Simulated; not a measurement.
# K2PtS2, PBE: a self-consistent calculation at fixed positions

Program: an electronic-structure code (development build), plane waves with its own PAW datasets. The cell is strained, with displaced atoms. It was generated, and needn't be a real material.

## Input

Lengths are in Å, energies in eV and positions fractional. Keys for the starting density, mixing and convergence are left out.

```yaml
crystal:
  lattice:
    - [-0.035631, -0.003166, 3.471337]
    - [4.697309, -3.220644, 1.692292]
    - [4.835609, 3.356521, -1.785289]
  atoms:
    - { symbol: K, position: [0.519956, 0.698386, 0.670784] }
    - { symbol: K, position: [0.548293, 0.32845, 0.275305] }
    - { symbol: Pt, position: [0.064254, 0.974288, 0.039364] }
    - { symbol: S, position: [0.817203, 0.725403, 0.298704] }
    - { symbol: S, position: [0.199438, 0.217722, 0.779653] }
kpoints:
  mp_grid: { grid: [6, 4, 4], shift: [0.0, 0.5, 0.0] }
magnetization:
  spin_polarized: false
scf:
  occupations: { method: fermi_dirac }
  lower_state_search: "off"
hamiltonian:
  pseudopotentials: { kind: paw }
  xc: pbe
basis:
  ecutwfc: 420
```

## Result

- Free energy: -17405.8629 eV per cell, -3481.1726 eV per atom (its zero depends on the PAW datasets)
- Energy extrapolated to zero smearing: -17405.8616 eV per cell
- Valence electrons: 48
- k-points at the start of the run: 48
- Spin: not polarised

Electrons near each atom are the smooth valence density's integral over a sphere (radii in Å: K 1.40, Pt 1.40, S 1.32). The spheres may overlap, only waves up to 11 Å⁻¹ are summed, and the values aren't ionic charges.

| Atom | Electrons |
|---|---|
| K 1 | 7.96 |
| K 2 | 7.93 |
| Pt 3 | 17.21 |
| S 4 | 5.51 |
| S 5 | 5.57 |

Long-wave Fourier components of the smooth valence density, as the integral over the cell of the density times exp(-iG·r), in electrons:

| h k l | d, Å | Re | Im |
|---|---|---|---|
| 0 0 1 | 5.487 | 9.67 | -4.40 |
| 0 1 0 | 5.336 | 9.52 | 2.98 |
| 0 1 1 | 4.764 | 13.2 | -2.72 |
| 0 1 -1 | 3.286 | 15.7 | -0.63 |
| 1 0 -1 | 3.282 | 8.19 | -3.96 |
| 1 1 0 | 3.240 | 10.6 | -5.03 |
| 1 1 -1 | 3.071 | 0.36 | 4.03 |
| 1 0 0 | 3.067 | 2.28 | -2.27 |
| 0 1 2 | 2.894 | 17.4 | -1.04 |
| 0 2 1 | 2.827 | 19.2 | 0.83 |
| 0 0 2 | 2.744 | -2.11 | -5.05 |
| 0 2 0 | 2.668 | -0.87 | 2.61 |
| 1 0 -2 | 2.619 | 14.9 | -3.47 |
| 1 -1 -1 | 2.583 | 16.6 | -4.90 |

This state isn't known to be the ground state.
